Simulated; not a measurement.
# Pb2Tl4Zr2Se8, a composed functional: a self-consistent calculation at fixed positions

Program: an electronic-structure code (development build), plane waves with its own PAW datasets. The cell is a known structure type with other elements put in, at an estimated volume, with no exact symmetry. It was generated, and needn't be a real material.

## Input

Lengths are in Å, energies in eV and positions fractional. Keys for the starting density, mixing and convergence are left out.

```yaml
crystal:
  lattice:
    - [-0.07453464, 8.31692579, -0.06498911]
    - [7.86939449, -4.22861532, -0.0452932]
    - [2.30783295, 0.03044615, -6.4209656]
  atoms:
    - { symbol: Pb, position: [0.641645, 0.016411, 0.754169] }
    - { symbol: Pb, position: [0.349521, 0.998107, 0.257915] }
    - { symbol: Tl, position: [0.606025, 0.504832, 0.764283] }
    - { symbol: Tl, position: [0.122669, 0.507225, 0.716802] }
    - { symbol: Tl, position: [0.393661, 0.518827, 0.206138] }
    - { symbol: Tl, position: [0.895753, 0.515574, 0.266596] }
    - { symbol: Zr, position: [0.127147, 0.996016, 0.75278] }
    - { symbol: Zr, position: [0.897055, 0.002431, 0.243767] }
    - { symbol: Se, position: [0.217728, 0.190626, 0.036143] }
    - { symbol: Se, position: [0.01017, 0.797602, 0.505335] }
    - { symbol: Se, position: [0.771407, 0.809797, 0.991868] }
    - { symbol: Se, position: [0.0101, 0.197503, 0.48234] }
    - { symbol: Se, position: [0.469062, 0.239873, 0.524829] }
    - { symbol: Se, position: [0.217588, 0.76403, 0.968466] }
    - { symbol: Se, position: [0.54351, 0.763797, 0.477048] }
    - { symbol: Se, position: [0.756915, 0.212745, 0.043968] }
kpoints:
  mp_grid: { grid: [3, 3, 3], shift: [0.0, 0.0, 0.5] }
magnetization:
  spin_polarized: false
scf:
  occupations: { method: gaussian, width: 0.0247 }
  lower_state_search: "off"
hamiltonian:
  pseudopotentials: { kind: paw }
  xc:
    exchange: { pbe: { weight: 1.0, kappa: 0.569, mu: 0.2507 } }
    correlation: pbe
basis:
  ecutwfc: 420
```

## Result

- Free energy: -122047.8210 eV per cell, -7627.9888 eV per atom (its zero depends on the PAW datasets)
- Energy extrapolated to zero smearing: -122047.8210 eV per cell
- Valence electrons: 232
- k-points at the start of the run: 14
- Spin: not polarised

Electrons near each atom are the smooth valence density's integral over a sphere (radii in Å: Pb 1.40, Tl 1.40, Zr 1.40, Se 1.40). The spheres may overlap, only waves up to 11 Å⁻¹ are summed, and the values aren't ionic charges.

| Atom | Electrons |
|---|---|
| Pb 1 | 11.94 |
| Pb 2 | 12.03 |
| Tl 3 | 11.25 |
| Tl 4 | 11.20 |
| Tl 5 | 11.24 |
| Tl 6 | 11.22 |
| Zr 7 | 9.97 |
| Zr 8 | 10.12 |
| Se 9 | 15.25 |
| Se 10 | 15.20 |
| Se 11 | 15.17 |
| Se 12 | 15.15 |
| Se 13 | 15.02 |
| Se 14 | 15.09 |
| Se 15 | 15.04 |
| Se 16 | 15.03 |

Long-wave Fourier components of the smooth valence density, as its integral over the cell times exp(-iG·r), in electrons:

| h k l | d, Å | Re | Im |
|---|---|---|---|
| 0 1 0 | 7.343 | 26.7 | 2.74 |
| 1 -1 0 | 7.306 | 14.0 | -1.30 |
| 1 0 0 | 7.168 | 9.15 | -2.80 |
| 0 0 1 | 6.397 | -0.02 | -4.40 |
| 0 1 1 | 5.957 | -2.07 | -1.58 |
| 1 0 1 | 5.278 | 1.30 | -2.31 |
| 1 -1 -1 | 5.244 | -8.77 | 6.04 |
| 1 -1 1 | 4.473 | -4.11 | 0.04 |
| 1 0 -1 | 4.389 | 3.34 | 5.30 |
| 1 -2 0 | 4.260 | 6.04 | -0.66 |
| 1 1 0 | 4.178 | 5.57 | 3.25 |
| 0 1 -1 | 4.160 | 8.36 | 2.82 |
| 2 -1 0 | 4.158 | -21.0 | -2.25 |
| 1 -2 -1 | 4.155 | -1.31 | 2.44 |

This state isn't known to be the ground state.
